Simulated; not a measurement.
# ReAg2Cl6, r2SCAN: a self-consistent calculation at fixed positions

Program: an electronic-structure code (development build), plane waves with its own PAW datasets. The cell is a slab in vacuum. It was generated, and needn't be a real material.

## Input

Lengths are in Å, energies in eV and positions fractional. Keys for the starting density, mixing and convergence are left out.

```yaml
crystal:
  lattice:
    - [6.693304, 0.0, 0.0]
    - [3.302112, 5.771837, 0.0]
    - [0.0, 0.0, 20.74998527]
  atoms:
    - { symbol: Re, position: [0.299565, 0.366036, 0.50468733], spin: -0.71 }
    - { symbol: Ag, position: [0.951016, 0.063587, 0.56422501], spin: 0.6 }
    - { symbol: Ag, position: [0.668083, 0.63114, 0.42911834], spin: 0.6 }
    - { symbol: Cl, position: [0.136877, 0.156759, 0.46285184], spin: 0.6 }
    - { symbol: Cl, position: [0.572702, 0.056973, 0.55627046], spin: 0.6 }
    - { symbol: Cl, position: [0.582718, 0.200734, 0.40963885], spin: 0.6 }
    - { symbol: Cl, position: [0.5199, 0.557491, 0.53250302], spin: 0.6 }
    - { symbol: Cl, position: [0.047487, 0.66892, 0.43846777], spin: 0.6 }
    - { symbol: Cl, position: [0.047614, 0.493838, 0.59036116], spin: 0.6 }
kpoints:
  mp_grid: { grid: [3, 3, 1], shift: [0.0, 0.0, 0.0] }
magnetization:
  spin_polarized: true
scf:
  occupations: { method: fermi_dirac }
  lower_state_search: "off"
hamiltonian:
  pseudopotentials: { kind: paw }
  xc: r2scan
efield:
  axis: 3
  dipole_correction: true
basis:
  ecutwfc: 500
```

## Result

- Free energy: -32595.1535 eV per cell, -3621.6837 eV per atom (its zero depends on the PAW datasets)
- Valence electrons: 95
- Spin: collinear
- Total spin moment of the cell: about -3.0 μB

Electrons near each atom are the smooth valence density's integral over a sphere (radii in Å: Re 1.40, Ag 1.40, Cl 1.28). The spheres may overlap, only waves up to 11 Å⁻¹ are summed, and the values aren't ionic charges. The spin moments are the program's own, from other spheres that don't overlap.

| Atom | Electrons | Spin moment, μB |
|---|---|---|
| Re 1 | 13.62 | -1.65 |
| Ag 2 | 17.77 | -0.02 |
| Ag 3 | 17.78 | -0.01 |
| Cl 4 | 6.27 | -0.04 |
| Cl 5 | 6.36 | -0.07 |
| Cl 6 | 6.18 | -0.01 |
| Cl 7 | 6.25 | -0.03 |
| Cl 8 | 6.28 | -0.06 |
| Cl 9 | 6.26 | -0.08 |

Long-wave Fourier components of the smooth valence density, as its integral over the cell times exp(-iG·r), in electrons:

| h k l | d, Å | Re | Im |
|---|---|---|---|
| 0 0 1 | 20.750 | -87.0 | -0.72 |
| 0 0 2 | 10.375 | 65.4 | 0.90 |
| 0 0 3 | 6.917 | -36.7 | -0.24 |
| 1 0 0 | 5.810 | 2.70 | 6.24 |
| 0 1 0 | 5.772 | -7.87 | -9.07 |
| 1 1 0 | 5.771 | -0.77 | 2.16 |
| 1 0 1 | 5.595 | 2.24 | 4.97 |
| 1 0 -1 | 5.595 | -6.47 | -13.7 |
| 0 1 1 | 5.561 | 13.5 | 16.4 |
| 0 1 -1 | 5.561 | 1.14 | 1.22 |
| 1 1 1 | 5.560 | -3.69 | 3.19 |
| 1 1 -1 | 5.560 | 4.80 | -7.28 |
| 0 0 4 | 5.188 | 8.60 | -1.21 |
| 1 0 2 | 5.069 | -6.65 | -16.2 |

This state isn't known to be the ground state.
